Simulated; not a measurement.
# CmO2, r2SCAN: a self-consistent calculation at fixed positions

Program: an electronic-structure code (development build), plane waves with its own PAW datasets. The cell is a known structure type with other elements put in, at an estimated volume. It was generated, and needn't be a real material.

## Input

Lengths are in Å, energies in eV and positions fractional. Keys for the starting density, mixing and convergence are left out.

```yaml
crystal:
  lattice:
    - [0.0, 2.73486563, 2.73486563]
    - [2.73486563, 0.0, 2.73486563]
    - [2.73486563, 2.73486563, 0.0]
  atoms:
    - { symbol: Cm, position: [0.0, 0.0, 0.0], spin: 6.0 }
    - { symbol: O, position: [0.25, 0.25, 0.25] }
    - { symbol: O, position: [0.75, 0.75, 0.75] }
kpoints:
  mp_grid: { grid: [6, 6, 6], shift: [0.0, 0.0, 0.0] }
magnetization:
  spin_polarized: true
scf:
  occupations: { method: fermi_dirac }
hamiltonian:
  pseudopotentials: { kind: paw }
  xc: r2scan
basis:
  ecutwfc: 500
```

## Result

- Free energy: -17340.4546 eV per cell, -5780.1515 eV per atom (its zero depends on the PAW datasets)
- Energy extrapolated to zero smearing: -17340.4239 eV per cell
- Valence electrons: 30
- k-points at the start of the run: 16
- Spin: collinear
- Total spin moment of the cell: about 6.0 μB

Electrons near each atom are the smooth valence density's integral over a sphere (radii in Å: Cm 1.40, O 0.95). The spheres may overlap, only waves up to 11 Å⁻¹ are summed, and the values aren't ionic charges. The spin moments are the program's own, from other spheres that don't overlap.

| Atom | Electrons | Spin moment, μB |
|---|---|---|
| Cm 1 | 15.34 | 5.99 |
| O 2 | 5.69 | -0.21 |
| O 3 | 5.69 | -0.21 |

Long-wave Fourier components of the smooth valence density, as its integral over the cell times exp(-iG·r), in electrons:

| h k l | d, Å | Re | Im |
|---|---|---|---|
| 0 0 1 | 3.158 | 10.0 | 0.00 |
| 0 1 0 | 3.158 | 10.0 | 0.00 |
| 1 0 0 | 3.158 | 10.0 | 0.00 |
| 1 1 1 | 3.158 | 10.0 | 0.00 |
| 0 1 1 | 2.735 | 0.09 | 0.00 |
| 1 0 1 | 2.735 | 0.09 | 0.00 |
| 1 1 0 | 2.735 | 0.09 | 0.00 |
| 0 1 -1 | 1.934 | 10.8 | 0.00 |
| 1 0 -1 | 1.934 | 10.8 | 0.00 |
| 1 1 2 | 1.934 | 10.8 | 0.00 |
| 1 2 1 | 1.934 | 10.8 | 0.00 |
| 1 -1 0 | 1.934 | 10.8 | 0.00 |
| 2 1 1 | 1.934 | 10.8 | 0.00 |
| 0 1 2 | 1.649 | 3.53 | 0.00 |

This state isn't known to be the ground state. An open f shell has many self-consistent states, and a run often ends in a higher one.
